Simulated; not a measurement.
# Ba2Bi2Si6, PBE with spin-orbit coupling: a self-consistent calculation at fixed positions

Program: an electronic-structure code (development build), plane waves with its own PAW datasets. The cell is a known structure type with other elements put in, then strained and with its atoms displaced. It was generated, and needn't be a real material.

## Input

Lengths are in Å, energies in eV and positions fractional. Keys for the starting density, mixing and convergence are left out.

```yaml
crystal:
  lattice:
    - [3.322036, 1.783211, 5.636904]
    - [-3.148899, 2.033293, 5.441205]
    - [0.303147, -3.904106, 5.570227]
  atoms:
    - { symbol: Ba, position: [0.264001, 0.25434, 0.238704] }
    - { symbol: Ba, position: [0.761647, 0.731982, 0.727343] }
    - { symbol: Bi, position: [0.971549, 0.989131, 0.00366] }
    - { symbol: Bi, position: [0.485412, 0.494676, 0.507957] }
    - { symbol: Si, position: [0.790878, 0.689751, 0.281458] }
    - { symbol: Si, position: [0.224847, 0.821322, 0.689016] }
    - { symbol: Si, position: [0.698507, 0.268722, 0.790285] }
    - { symbol: Si, position: [0.202584, 0.3225, 0.730456] }
    - { symbol: Si, position: [0.757649, 0.225187, 0.265187] }
    - { symbol: Si, position: [0.27505, 0.755516, 0.218199] }
kpoints:
  mp_grid: { grid: [4, 4, 4], shift: [0.0, 0.5, 0.0] }
magnetization:
  noncollinear: true
  spin_orbit: true
scf:
  occupations: { method: fermi_dirac, width: 0.1291 }
hamiltonian:
  pseudopotentials: { kind: paw_fr }
  xc: pbe
basis:
  ecutwfc: 420
```

## Result

- Free energy: -40581.6498 eV per cell, -4058.1650 eV per atom (its zero depends on the PAW datasets)
- Energy extrapolated to zero smearing: -40581.4854 eV per cell
- Valence electrons: 74
- k-points at the start of the run: 32
- Spin: spinor wavefunctions, with every site's spin moment under 0.01 μB

Electrons near each atom are the smooth valence density's integral over a sphere (radii in Å: Ba 1.40, Bi 1.40, Si 1.40). The spheres may overlap, only waves up to 11 Å⁻¹ are summed, and the values aren't ionic charges.

| Atom | Electrons |
|---|---|
| Ba 1 | 7.53 |
| Ba 2 | 7.53 |
| Bi 3 | 13.71 |
| Bi 4 | 13.82 |
| Si 5 | 3.62 |
| Si 6 | 3.79 |
| Si 7 | 3.54 |
| Si 8 | 3.67 |
| Si 9 | 3.75 |
| Si 10 | 3.35 |

Long-wave Fourier components of the smooth valence density, as its integral over the cell times exp(-iG·r), in electrons:

| h k l | d, Å | Re | Im |
|---|---|---|---|
| 1 1 1 | 5.542 | 1.40 | 1.86 |
| 0 0 1 | 5.488 | -1.45 | 0.09 |
| 0 1 0 | 5.404 | -1.84 | 0.22 |
| 1 0 0 | 5.263 | 0.53 | 0.98 |
| 1 0 1 | 4.902 | 13.9 | 2.48 |
| 1 1 0 | 4.740 | 14.1 | 4.26 |
| 0 1 1 | 4.473 | 14.2 | -2.25 |
| 0 1 -1 | 3.432 | 23.3 | 0.41 |
| 1 1 2 | 3.390 | 23.0 | 2.75 |
| 2 1 1 | 3.384 | 22.4 | 5.10 |
| 1 2 1 | 3.297 | 22.2 | 4.56 |
| 1 -1 0 | 3.224 | 21.6 | -0.33 |
| 1 0 -1 | 3.211 | 21.2 | 1.84 |
| 1 0 2 | 2.968 | -2.32 | 0.81 |

This state isn't known to be the ground state.
